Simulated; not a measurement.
# Cu2Sc2Ge4Si, PBE with spin-orbit coupling: a self-consistent calculation at fixed positions

Program: an electronic-structure code (development build), plane waves with its own PAW datasets. The cell is a crystal's, with a point defect. It was generated, and needn't be a real material.

## Input

Lengths are in Å, energies in eV and positions fractional. Keys for the starting density, mixing and convergence are left out.

```yaml
crystal:
  lattice:
    - [3.850235, 0.023282, 0.022209]
    - [-1.904954, 3.355409, -0.039583]
    - [0.078535, -0.116283, 13.597678]
  atoms:
    - { symbol: Cu, position: [0.327693, 0.665818, 0.24765] }
    - { symbol: Cu, position: [0.69995, 0.377232, 0.744313] }
    - { symbol: Sc, position: [0.985259, 0.999775, 0.994066] }
    - { symbol: Sc, position: [0.030337, 0.993526, 0.502443] }
    - { symbol: Ge, position: [0.333173, 0.64083, 0.087731] }
    - { symbol: Ge, position: [0.66428, 0.32903, 0.601954] }
    - { symbol: Ge, position: [0.343319, 0.668635, 0.416506] }
    - { symbol: Ge, position: [0.635485, 0.295077, 0.905698] }
    - { symbol: Si, position: [0.556667, 0.799159, 0.834439] }
kpoints:
  mp_grid: { grid: [5, 5, 2], shift: [0.5, 0.0, 0.0] }
magnetization:
  noncollinear: true
  spin_orbit: true
scf:
  occupations: { method: gaussian, width: 0.1256 }
hamiltonian:
  pseudopotentials: { kind: paw_fr }
  xc: pbe
basis:
  ecutwfc: 420
```

## Result

- Free energy: -35331.4477 eV per cell, -3925.7164 eV per atom (its zero depends on the PAW datasets)
- Energy extrapolated to zero smearing: -35331.4251 eV per cell
- Valence electrons: 120
- k-points at the start of the run: 26
- Spin: spinor wavefunctions, with every site's spin moment under 0.01 μB

Electrons near each atom are the smooth valence density's integral over a sphere (radii in Å: Cu 1.40, Sc 1.40, Ge 1.40, Si 1.40). The spheres may overlap, only waves up to 11 Å⁻¹ are summed, and the values aren't ionic charges.

| Atom | Electrons |
|---|---|
| Cu 1 | 18.44 |
| Cu 2 | 19.30 |
| Sc 3 | 10.10 |
| Sc 4 | 10.02 |
| Ge 5 | 13.13 |
| Ge 6 | 13.49 |
| Ge 7 | 13.08 |
| Ge 8 | 13.81 |
| Si 9 | 3.91 |

Long-wave Fourier components of the smooth valence density, as its integral over the cell times exp(-iG·r), in electrons:

| h k l | d, Å | Re | Im |
|---|---|---|---|
| 0 0 1 | 13.595 | 1.69 | 5.57 |
| 0 0 2 | 6.798 | 2.68 | 0.55 |
| 0 0 3 | 4.532 | -0.58 | 0.54 |
| 0 0 4 | 3.399 | 16.4 | 4.81 |
| 0 1 0 | 3.366 | -23.6 | 2.12 |
| 1 0 0 | 3.360 | -22.4 | 0.00 |
| 1 -1 0 | 3.325 | -20.1 | 0.95 |
| 0 1 -1 | 3.281 | -40.9 | 0.07 |
| 1 0 1 | 3.263 | -47.6 | 1.00 |
| 1 0 -1 | 3.260 | 45.0 | 0.45 |
| 0 1 1 | 3.255 | 42.5 | -2.05 |
| 1 -1 1 | 3.243 | 45.4 | 3.48 |
| 1 -1 -1 | 3.216 | -43.4 | 3.94 |
| 0 1 -2 | 3.038 | 24.3 | -5.96 |

This state isn't known to be the ground state.
